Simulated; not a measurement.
# Np, PBE: a self-consistent calculation at fixed positions

Program: an electronic-structure code (development build), plane waves with its own PAW datasets. The cell is a known structure type with other elements put in, at an estimated volume. It was generated, and needn't be a real material.

## Input

Lengths are in Å, energies in eV and positions fractional. Keys for the starting density, mixing and convergence are left out.

```yaml
crystal:
  lattice:
    - [0.0, 3.504021, 0.0]
    - [3.504021, 0.0, 0.0]
    - [1.75201, 1.75201, -2.941254]
  atoms:
    - { symbol: Np, position: [0.0, 0.0, 0.0] }
kpoints:
  mp_grid: { grid: [6, 6, 6], shift: [0.0, 0.0, 0.0] }
magnetization:
  spin_polarized: false
scf:
  occupations: { method: methfessel_paxton, width: 0.2916 }
  lower_state_search: "off"
hamiltonian:
  pseudopotentials: { kind: paw }
  xc: pbe
basis:
  ecutwfc: 420
```

## Result

- Free energy: -14562.0467 eV per cell, -14562.0467 eV per atom (its zero depends on the PAW datasets)
- Energy extrapolated to zero smearing: -14562.0391 eV per cell
- Valence electrons: 15
- k-points at the start of the run: 30
- Spin: not polarised

Electrons near each atom are the smooth valence density's integral over a sphere (radii in Å: Np 1.40). The spheres may overlap, only waves up to 11 Å⁻¹ are summed, and the values aren't ionic charges.

| Atom | Electrons |
|---|---|
| Np 1 | 11.95 |

Long-wave Fourier components of the smooth valence density, as the integral over the cell of the density times exp(-iG·r), in electrons:

| h k l | d, Å | Re | Im |
|---|---|---|---|
| 0 1 0 | 3.010 | 6.46 | 0.00 |
| 0 1 1 | 3.010 | 6.46 | 0.00 |
| 1 0 0 | 3.010 | 6.46 | 0.00 |
| 1 0 1 | 3.010 | 6.46 | 0.00 |
| 0 0 1 | 2.941 | 6.24 | 0.00 |
| 1 1 1 | 2.478 | 4.71 | 0.00 |
| 1 -1 0 | 2.478 | 4.71 | 0.00 |
| 1 1 0 | 1.895 | 2.54 | 0.00 |
| 1 1 2 | 1.895 | 2.54 | 0.00 |
| 1 -1 1 | 1.895 | 2.54 | 0.00 |
| 1 -1 -1 | 1.895 | 2.54 | 0.00 |
| 0 2 1 | 1.752 | 1.94 | 0.00 |
| 2 0 1 | 1.752 | 1.94 | 0.00 |
| 0 1 2 | 1.711 | 1.74 | 0.00 |

This state isn't known to be the ground state.
